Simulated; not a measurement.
# RhTa, r2SCAN: a self-consistent calculation at fixed positions

Program: an electronic-structure code (development build), plane waves with its own PAW datasets. The cell is a known structure type with other elements put in, at an estimated volume. It was generated, and needn't be a real material.

## Input

Lengths are in Å, energies in eV and positions fractional. Keys for the starting density, mixing and convergence are left out.

```yaml
crystal:
  lattice:
    - [3.133739, 0.0, 0.0]
    - [0.0, 3.133739, 0.0]
    - [0.0, 0.0, 3.133739]
  atoms:
    - { symbol: Rh, position: [0.0, 0.0, 0.0] }
    - { symbol: Ta, position: [0.5, 0.5, 0.5] }
kpoints:
  mp_grid: { grid: [6, 6, 6], shift: [0.5, 0.5, 0.5] }
magnetization:
  spin_polarized: false
scf:
  occupations: { method: fermi_dirac }
  lower_state_search: "off"
hamiltonian:
  pseudopotentials: { kind: paw }
  xc: r2scan
basis:
  ecutwfc: 500
```

## Result

- Free energy: -16360.0715 eV per cell, -8180.0358 eV per atom (its zero depends on the PAW datasets)
- Energy extrapolated to zero smearing: -16360.0189 eV per cell
- Valence electrons: 30
- k-points at the start of the run: 10
- Spin: not polarised

Electrons near each atom are the smooth valence density's integral over a sphere (radii in Å: Rh 1.40, Ta 1.40). The spheres may overlap, only waves up to 11 Å⁻¹ are summed, and the values aren't ionic charges.

| Atom | Electrons |
|---|---|
| Rh 1 | 16.65 |
| Ta 2 | 11.30 |

Long-wave Fourier components of the smooth valence density, as the integral over the cell of the density times exp(-iG·r), in electrons:

| h k l | d, Å | Re | Im |
|---|---|---|---|
| 0 0 1 | 3.134 | 4.26 | 0.00 |
| 0 1 0 | 3.134 | 4.26 | 0.00 |
| 1 0 0 | 3.134 | 4.26 | 0.00 |
| 0 1 1 | 2.216 | 11.9 | 0.00 |
| 0 1 -1 | 2.216 | 11.9 | 0.00 |
| 1 0 1 | 2.216 | 11.9 | 0.00 |
| 1 0 -1 | 2.216 | 11.9 | 0.00 |
| 1 1 0 | 2.216 | 11.9 | 0.00 |
| 1 -1 0 | 2.216 | 11.9 | 0.00 |
| 1 1 1 | 1.809 | 2.80 | 0.00 |
| 1 1 -1 | 1.809 | 2.80 | 0.00 |
| 1 -1 1 | 1.809 | 2.80 | 0.00 |
| 1 -1 -1 | 1.809 | 2.80 | 0.00 |
| 0 0 2 | 1.567 | 6.03 | 0.00 |

This state isn't known to be the ground state.
